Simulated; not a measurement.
# ONi, a composed functional: a self-consistent calculation at fixed positions

Program: an electronic-structure code (development build), plane waves with its own PAW datasets. The cell is a known structure type with other elements put in, at an estimated volume. It was generated, and needn't be a real material.

## Input

Lengths are in Å, energies in eV and positions fractional. Keys for the starting density, mixing and convergence are left out.

```yaml
crystal:
  lattice:
    - [0.0, 2.186973, 2.186973]
    - [2.186973, 0.0, 2.186973]
    - [2.186973, 2.186973, 0.0]
  atoms:
    - { symbol: O, position: [0.25, 0.25, 0.25] }
    - { symbol: Ni, position: [0.0, 0.0, 0.0], spin: 2.0 }
kpoints:
  mp_grid: { grid: [7, 7, 7], shift: [0, 0, 0] }
magnetization:
  spin_polarized: true
scf:
  occupations: { method: fermi_dirac, width: 0.0576 }
hamiltonian:
  pseudopotentials: { kind: paw }
  xc:
    exchange: pbe
    correlation: pbe
    exx: { coeff: 0.232, omega: 0.267 }
basis:
  ecutwfc: 420
```

## Result

- Free energy: -6404.4228 eV per cell, -3202.2114 eV per atom (its zero depends on the PAW datasets)
- Energy extrapolated to zero smearing: -6404.4227 eV per cell
- Valence electrons: 24
- k-points at the start of the run: 20
- Spin: collinear
- Total spin moment of the cell: about 2.0 μB

Electrons near each atom are the smooth valence density's integral over a sphere (radii in Å: O 0.95, Ni 1.38). The spheres may overlap, only waves up to 11 Å⁻¹ are summed, and the values aren't ionic charges. The spin moments are the program's own, from other spheres that don't overlap.

| Atom | Electrons | Spin moment, μB |
|---|---|---|
| O 1 | 5.85 | 0.20 |
| Ni 2 | 18.19 | 1.67 |

Long-wave Fourier components of the smooth valence density, as its integral over the cell times exp(-iG·r), in electrons:

| h k l | d, Å | Re | Im |
|---|---|---|---|
| 0 0 1 | 2.525 | 12.3 | -4.03 |
| 0 1 0 | 2.525 | 12.3 | -3.99 |
| 1 0 0 | 2.525 | 12.3 | -3.99 |
| 1 1 1 | 2.525 | 12.3 | 3.99 |
| 0 1 1 | 2.187 | 7.84 | -0.03 |
| 1 0 1 | 2.187 | 7.84 | -0.03 |
| 1 1 0 | 2.187 | 7.84 | 0.03 |
| 0 1 -1 | 1.546 | 10.0 | -0.01 |
| 1 0 -1 | 1.546 | 10.0 | -0.01 |
| 1 1 2 | 1.546 | 10.0 | 0.01 |
| 1 -1 0 | 1.546 | 10.1 | 0.00 |
| 1 2 1 | 1.546 | 10.1 | 0.00 |
| 2 1 1 | 1.546 | 10.1 | 0.00 |
| 0 1 2 | 1.319 | 6.60 | 1.29 |

This state isn't known to be the ground state.
